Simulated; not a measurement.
# Br6Pb2H8, PBE: a self-consistent calculation at fixed positions

Program: an electronic-structure code (development build), plane waves with its own PAW datasets. The cell is a known structure type with other elements put in, at an estimated volume. It was generated, and needn't be a real material.

## Input

Lengths are in Å, energies in eV and positions fractional. Keys for the starting density, mixing and convergence are left out.

```yaml
crystal:
  lattice:
    - [0.0, 8.203632, 0.0]
    - [8.203632, 0.0, 0.0]
    - [4.101816, 4.101816, -5.899703]
  atoms:
    - { symbol: Br, position: [0.1999, 0.3001, 0.0] }
    - { symbol: Br, position: [0.3001, 0.8001, 0.0] }
    - { symbol: Br, position: [0.8001, 0.6999, 0.0] }
    - { symbol: Br, position: [0.6999, 0.1999, 0.0] }
    - { symbol: Br, position: [0.25, 0.25, 0.5] }
    - { symbol: Br, position: [0.75, 0.75, 0.5] }
    - { symbol: Pb, position: [0.0, 0.0, 0.0] }
    - { symbol: Pb, position: [0.5, 0.5, 0.0] }
    - { symbol: H, position: [0.6584, 0.25, 0.5] }
    - { symbol: H, position: [0.25, 0.8416, 0.5] }
    - { symbol: H, position: [0.8416, 0.25, 0.5] }
    - { symbol: H, position: [0.25, 0.6584, 0.5] }
    - { symbol: H, position: [0.3416, 0.75, 0.5] }
    - { symbol: H, position: [0.75, 0.1584, 0.5] }
    - { symbol: H, position: [0.1584, 0.75, 0.5] }
    - { symbol: H, position: [0.75, 0.3416, 0.5] }
kpoints:
  mp_grid: { grid: [3, 3, 3], shift: [0.0, 0.0, 0.5] }
magnetization:
  spin_polarized: false
scf:
  occupations: { method: fermi_dirac, width: 0.0748 }
  lower_state_search: "off"
hamiltonian:
  pseudopotentials: { kind: paw }
  xc: pbe
basis:
  ecutwfc: 420
```

## Result

- Free energy: -40631.7905 eV per cell, -2539.4869 eV per atom (its zero depends on the PAW datasets)
- Energy extrapolated to zero smearing: -40631.6470 eV per cell
- Valence electrons: 78
- k-points at the start of the run: 6
- Spin: not polarised

Electrons near each atom are the smooth valence density's integral over a sphere (radii in Å: Br 1.40, Pb 1.40, H 0.66). The spheres may overlap, only waves up to 11 Å⁻¹ are summed, and the values aren't ionic charges.

| Atom | Electrons |
|---|---|
| Br 1 | 6.01 |
| Br 2 | 6.01 |
| Br 3 | 6.01 |
| Br 4 | 6.01 |
| Br 5 | 5.99 |
| Br 6 | 5.99 |
| Pb 7 | 11.81 |
| Pb 8 | 11.81 |
| H 9 | 0.59 |
| H 10 | 0.59 |
| H 11 | 0.59 |
| H 12 | 0.59 |
| H 13 | 0.59 |
| H 14 | 0.59 |
| H 15 | 0.59 |
| H 16 | 0.59 |

Long-wave Fourier components of the smooth valence density, as its integral over the cell times exp(-iG·r), in electrons:

| h k l | d, Å | Re | Im |
|---|---|---|---|
| 0 0 1 | 5.900 | 27.5 | 0.00 |
| 1 1 1 | 5.801 | 26.1 | 0.00 |
| 1 -1 0 | 5.801 | 26.1 | 0.00 |
| 1 1 0 | 4.136 | 13.2 | 0.00 |
| 1 1 2 | 4.136 | 13.2 | 0.00 |
| 1 -1 1 | 4.136 | 13.2 | 0.00 |
| 1 -1 -1 | 4.136 | 13.2 | 0.00 |
| 0 2 1 | 4.102 | 17.4 | 0.00 |
| 2 0 1 | 4.102 | 17.4 | 0.00 |
| 1 2 1 | 3.503 | 8.18 | 0.00 |
| 1 2 2 | 3.503 | 8.18 | 0.00 |
| 1 -2 0 | 3.503 | -8.18 | 0.00 |
| 1 -2 -1 | 3.503 | -8.18 | 0.00 |
| 2 1 1 | 3.503 | -8.18 | 0.00 |

This state isn't known to be the ground state.
